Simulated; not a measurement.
# ICsCl2Al4Hg2S8, a composed functional: a self-consistent calculation at fixed positions

Program: an electronic-structure code (development build), plane waves with its own PAW datasets. The cell is a stack of two films. It was generated, and needn't be a real material.

## Input

Lengths are in Å, energies in eV and positions fractional. Keys for the starting density, mixing and convergence are left out.

```yaml
crystal:
  lattice:
    - [5.916486, -0.016935, 0.012509]
    - [2.078175, -5.040489, 0.025425]
    - [0.033468, -0.066238, 15.845943]
  atoms:
    - { symbol: I, position: [0.22353, 0.501179, 0.032697] }
    - { symbol: Cs, position: [0.854945, 0.117185, 0.17578] }
    - { symbol: Cl, position: [0.2169, 0.480519, 0.263145] }
    - { symbol: Cl, position: [0.498991, 0.744523, 0.088719] }
    - { symbol: Al, position: [0.234173, 0.384365, 0.395064] }
    - { symbol: Al, position: [0.680645, 0.164533, 0.715443] }
    - { symbol: Hg, position: [0.451914, 0.779504, 0.554523] }
    - { symbol: Hg, position: [0.909497, 0.552457, 0.874543] }
    - { symbol: Al, position: [0.841993, 0.088238, 0.474016] }
    - { symbol: Al, position: [0.291259, 0.847524, 0.795409] }
    - { symbol: S, position: [0.907741, 0.332984, 0.360124] }
    - { symbol: S, position: [0.349944, 0.096039, 0.679515] }
    - { symbol: S, position: [0.537268, 0.009829, 0.418444] }
    - { symbol: S, position: [0.994237, 0.764679, 0.744896] }
    - { symbol: S, position: [0.123941, 0.652791, 0.514335] }
    - { symbol: S, position: [0.566874, 0.43974, 0.833962] }
    - { symbol: S, position: [0.789913, 0.353753, 0.59883] }
    - { symbol: S, position: [0.240415, 0.116599, 0.924174] }
kpoints:
  mp_grid: { grid: [4, 4, 2], shift: [0.5, 0.0, 0.0] }
magnetization:
  spin_polarized: false
scf:
  occupations: { method: fermi_dirac, width: 0.0109 }
  lower_state_search: "off"
hamiltonian:
  pseudopotentials: { kind: paw }
  xc: { exchange: { rpw86: 0.65, pbe: 0.35 }, correlation: lyp }
basis:
  ecutwfc: 420
```

## Result

- Free energy: -52623.7107 eV per cell, -2923.5395 eV per atom (its zero depends on the PAW datasets)
- Energy extrapolated to zero smearing: -52623.7107 eV per cell
- Valence electrons: 140
- k-points at the start of the run: 16
- Spin: not polarised

Electrons near each atom are the smooth valence density's integral over a sphere (radii in Å: I 1.40, Cs 1.40, Cl 1.28, Al 1.40, Hg 1.40, S 1.32). The spheres may overlap, only waves up to 11 Å⁻¹ are summed, and the values aren't ionic charges.

| Atom | Electrons |
|---|---|
| I 1 | 14.95 |
| Cs 2 | 6.66 |
| Cl 3 | 6.31 |
| Cl 4 | 6.13 |
| Al 5 | 2.76 |
| Al 6 | 2.41 |
| Hg 7 | 18.67 |
| Hg 8 | 18.61 |
| Al 9 | 2.29 |
| Al 10 | 2.39 |
| S 11 | 5.50 |
| S 12 | 5.45 |
| S 13 | 5.52 |
| S 14 | 5.52 |
| S 15 | 5.46 |
| S 16 | 5.48 |
| S 17 | 5.42 |
| S 18 | 5.27 |

Long-wave Fourier components of the smooth valence density, as its integral over the cell times exp(-iG·r), in electrons:

| h k l | d, Å | Re | Im |
|---|---|---|---|
| 0 0 1 | 15.845 | 1.93 | 17.6 |
| 0 0 2 | 7.923 | 19.8 | 1.58 |
| 1 0 0 | 5.463 | 1.42 | -12.5 |
| 0 0 3 | 5.282 | -13.5 | 12.2 |
| 1 0 1 | 5.166 | 13.8 | -4.93 |
| 1 0 -1 | 5.164 | 24.9 | -5.40 |
| 0 1 0 | 5.034 | -25.6 | 13.8 |
| 0 1 1 | 4.810 | -35.0 | -10.8 |
| 0 1 -1 | 4.787 | -11.8 | -2.68 |
| 1 1 0 | 4.711 | -12.8 | -7.42 |
| 1 1 1 | 4.526 | 1.36 | 7.80 |
| 1 1 -1 | 4.506 | -21.8 | 24.9 |
| 1 0 2 | 4.499 | -24.6 | 6.84 |
| 1 0 -2 | 4.496 | -2.73 | -36.8 |

This state isn't known to be the ground state.
